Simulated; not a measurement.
# Sm3Pd3Hg2Zn, RPBE: a self-consistent calculation at fixed positions

Program: an electronic-structure code (development build), plane waves with its own PAW datasets. The cell is a crystal's, with a point defect. It was generated, and needn't be a real material.

## Input

Lengths are in Å, energies in eV and positions fractional. Keys for the starting density, mixing and convergence are left out.

```yaml
crystal:
  lattice:
    - [3.750182, 6.633903, -0.070855]
    - [-3.710644, 6.611075, 0.009588]
    - [-0.040216, -0.017684, 3.840484]
  atoms:
    - { symbol: Sm, position: [0.601493, 0.405548, 0.529263] }
    - { symbol: Sm, position: [0.388139, 0.009126, 0.524184] }
    - { symbol: Sm, position: [0.006296, 0.601712, 0.484781] }
    - { symbol: Pd, position: [0.019886, 0.994092, 0.510249] }
    - { symbol: Pd, position: [0.339505, 0.337145, 0.019642] }
    - { symbol: Pd, position: [0.663693, 0.656116, 0.974592] }
    - { symbol: Hg, position: [0.250135, 0.7286, 0.989289] }
    - { symbol: Hg, position: [0.742864, 0.0008, 0.022312] }
    - { symbol: Zn, position: [4.0e-05, 0.259981, 0.002934] }
kpoints:
  mp_grid: { grid: [3, 3, 5], shift: [0.0, 0.5, 0.0] }
magnetization:
  spin_polarized: false
scf:
  occupations: { method: fermi_dirac }
  lower_state_search: "off"
hamiltonian:
  pseudopotentials: { kind: paw }
  xc: rpbe
basis:
  ecutwfc: 420
```

## Result

- Free energy: -76679.1214 eV per cell, -8519.9024 eV per atom (its zero depends on the PAW datasets)
- Energy extrapolated to zero smearing: -76677.9323 eV per cell
- Valence electrons: 154
- k-points at the start of the run: 23
- Spin: not polarised

Electrons near each atom are the smooth valence density's integral over a sphere (radii in Å: Sm 1.40, Pd 1.40, Hg 1.40, Zn 1.40). The spheres may overlap, only waves up to 11 Å⁻¹ are summed, and the values aren't ionic charges.

| Atom | Electrons |
|---|---|
| Sm 1 | 13.77 |
| Sm 2 | 13.74 |
| Sm 3 | 13.75 |
| Pd 4 | 17.42 |
| Pd 5 | 17.41 |
| Pd 6 | 17.35 |
| Hg 7 | 18.81 |
| Hg 8 | 18.70 |
| Zn 9 | 11.21 |

Long-wave Fourier components of the smooth valence density, as its integral over the cell times exp(-iG·r), in electrons:

| h k l | d, Å | Re | Im |
|---|---|---|---|
| 1 1 0 | 6.622 | 10.5 | 7.52 |
| 1 0 0 | 6.516 | 1.48 | -3.13 |
| 0 1 0 | 6.483 | 4.88 | 6.65 |
| 0 0 1 | 3.840 | 20.9 | 2.68 |
| 2 1 0 | 3.809 | 13.3 | -4.29 |
| 1 2 0 | 3.789 | 11.7 | 8.76 |
| 1 -1 0 | 3.730 | 11.9 | 0.05 |
| 1 0 -1 | 3.342 | -11.8 | 5.34 |
| 1 1 -1 | 3.335 | -12.0 | 4.57 |
| 0 1 1 | 3.324 | -11.5 | 2.96 |
| 2 2 0 | 3.311 | 1.55 | 0.05 |
| 1 1 1 | 3.309 | 0.81 | 10.4 |
| 0 1 -1 | 3.284 | -6.48 | 4.45 |
| 1 0 1 | 3.275 | -12.2 | -0.46 |

This state isn't known to be the ground state.
